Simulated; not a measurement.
# SnRb2I6, HSE06: a self-consistent calculation at fixed positions

Program: an electronic-structure code (development build), plane waves with its own PAW datasets. The cell is strained, with displaced atoms. It was generated, and needn't be a real material. It carries a charge of -1 e.

## Input

Lengths are in Å, energies in eV and positions fractional. Keys for the starting density, mixing and convergence are left out.

```yaml
crystal:
  lattice:
    - [0.068096, 6.330164, 5.938793]
    - [5.632496, 0.233262, 5.773627]
    - [5.731851, 6.264354, 0.133906]
  atoms:
    - { symbol: Sn, position: [0.959195, 0.995936, 0.007821] }
    - { symbol: Rb, position: [0.206301, 0.240431, 0.304057] }
    - { symbol: Rb, position: [0.729827, 0.740801, 0.760459] }
    - { symbol: I, position: [0.777387, 0.242173, 0.201391] }
    - { symbol: I, position: [0.252665, 0.741943, 0.227498] }
    - { symbol: I, position: [0.236142, 0.746751, 0.767814] }
    - { symbol: I, position: [0.766468, 0.235056, 0.767285] }
    - { symbol: I, position: [0.291478, 0.256202, 0.727108] }
    - { symbol: I, position: [0.789217, 0.75557, 0.241731] }
kpoints:
  mp_grid: { grid: [2, 2, 2], shift: [0, 0, 0] }
magnetization:
  spin_polarized: false
scf:
  occupations: { method: fermi_dirac, width: 0.0374 }
hamiltonian:
  pseudopotentials: { kind: paw }
  xc: hse06
total_charge: -1
basis:
  ecutwfc: 420
```

## Result

The hybrid ran on the mesh above. Its free energy and density were then corrected to a 3×3×3 mesh, by adding the change that a PBE run showed between the two meshes.

- Free energy: -57674.2247 eV per cell, -6408.2472 eV per atom (its zero depends on the PAW datasets)
- Valence electrons: 135
- k-points at the start of the run: 8
- Spin: not polarised

Electrons near each atom are the smooth valence density's integral over a sphere (radii in Å: Sn 1.40, Rb 1.40, I 1.40). The spheres may overlap, only waves up to 11 Å⁻¹ are summed, and the values aren't ionic charges.

| Atom | Electrons |
|---|---|
| Sn 1 | 12.60 |
| Rb 2 | 7.44 |
| Rb 3 | 7.44 |
| I 4 | 15.26 |
| I 5 | 15.15 |
| I 6 | 15.18 |
| I 7 | 15.21 |
| I 8 | 15.13 |
| I 9 | 15.34 |

Long-wave Fourier components of the smooth valence density, as the integral over the cell of the density times exp(-iG·r), in electrons:

| h k l | d, Å | Re | Im |
|---|---|---|---|
| 1 1 1 | 6.923 | 21.2 | 2.73 |
| 1 0 0 | 6.822 | 17.8 | 2.68 |
| 0 0 1 | 6.732 | 18.8 | 0.51 |
| 0 1 0 | 6.581 | 13.1 | 0.34 |
| 1 0 1 | 6.173 | 27.2 | 0.74 |
| 1 1 0 | 5.784 | 28.2 | 8.19 |
| 0 1 1 | 5.646 | 27.9 | 2.34 |
| 2 1 1 | 4.330 | -2.70 | 21.1 |
| 1 1 2 | 4.227 | -2.19 | -7.86 |
| 0 1 -1 | 4.119 | -4.64 | 4.10 |
| 1 -1 0 | 4.108 | -4.44 | 3.73 |
| 1 0 -1 | 4.053 | -2.53 | 17.3 |
| 1 2 1 | 4.027 | -3.79 | 8.94 |
| 2 1 2 | 3.749 | 5.62 | 4.05 |

This state isn't known to be the ground state.
